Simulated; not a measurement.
# Nb3Mn3Ge3, r2SCAN: a self-consistent calculation at fixed positions

Program: an electronic-structure code (development build), plane waves with its own PAW datasets. The cell is strained, with displaced atoms. It was generated, and needn't be a real material.

## Input

Lengths are in Å, energies in eV and positions fractional. Keys for the starting density, mixing and convergence are left out.

```yaml
crystal:
  lattice:
    - [6.357078, -0.012945, -0.012321]
    - [-3.18975, 5.504107, -0.002605]
    - [-0.006841, -0.00562, 3.525417]
  atoms:
    - { symbol: Nb, position: [0.574982, 0.002908, 0.487543] }
    - { symbol: Nb, position: [0.42857, 0.420349, 0.507635] }
    - { symbol: Nb, position: [0.000732, 0.584058, 0.495679] }
    - { symbol: Mn, position: [0.252016, 0.997664, 0.004797] }
    - { symbol: Mn, position: [0.758745, 0.742831, 0.997082] }
    - { symbol: Mn, position: [0.985121, 0.256356, 0.992636] }
    - { symbol: Ge, position: [0.332362, 0.670604, 5.8e-05] }
    - { symbol: Ge, position: [0.660327, 0.337644, 0.990907] }
    - { symbol: Ge, position: [0.988899, 0.994617, 0.505762] }
kpoints:
  mp_grid: { grid: [4, 4, 5], shift: [0.5, 0.0, 0.0] }
magnetization:
  spin_polarized: false
scf:
  occupations: { method: fermi_dirac }
  lower_state_search: "off"
hamiltonian:
  pseudopotentials: { kind: paw }
  xc: r2scan
basis:
  ecutwfc: 500
```

## Result

- Free energy: -38312.7596 eV per cell, -4256.9733 eV per atom (its zero depends on the PAW datasets)
- Energy extrapolated to zero smearing: -38312.6407 eV per cell
- Valence electrons: 126
- k-points at the start of the run: 40
- Spin: not polarised

Electrons near each atom are the smooth valence density's integral over a sphere (radii in Å: Nb 1.40, Mn 1.40, Ge 1.40). The spheres may overlap, only waves up to 11 Å⁻¹ are summed, and the values aren't ionic charges.

| Atom | Electrons |
|---|---|
| Nb 1 | 11.56 |
| Nb 2 | 11.53 |
| Nb 3 | 11.58 |
| Mn 4 | 15.06 |
| Mn 5 | 15.14 |
| Mn 6 | 15.00 |
| Ge 7 | 13.77 |
| Ge 8 | 13.94 |
| Ge 9 | 13.72 |

Long-wave Fourier components of the smooth valence density, as the integral over the cell of the density times exp(-iG·r), in electrons:

| h k l | d, Å | Re | Im |
|---|---|---|---|
| 1 -1 0 | 5.513 | 3.46 | -2.81 |
| 0 1 0 | 5.498 | 4.38 | 1.00 |
| 1 0 0 | 5.494 | 5.14 | 1.97 |
| 0 0 1 | 3.525 | 21.1 | 0.93 |
| 1 -2 0 | 3.181 | 8.20 | -8.86 |
| 2 -1 0 | 3.179 | 9.80 | 12.1 |
| 1 1 0 | 3.170 | 11.4 | -7.67 |
| 1 0 -1 | 2.974 | -2.80 | -0.60 |
| 1 -1 -1 | 2.973 | -5.05 | -2.36 |
| 0 1 -1 | 2.972 | -5.84 | 1.00 |
| 1 -1 1 | 2.968 | -5.32 | 0.06 |
| 0 1 1 | 2.963 | -3.83 | -0.88 |
| 1 0 1 | 2.960 | -4.16 | 0.50 |
| 2 -2 0 | 2.757 | 2.63 | -4.52 |

This state isn't known to be the ground state. Spin polarisation was switched off, and a magnetic state may lie much lower.
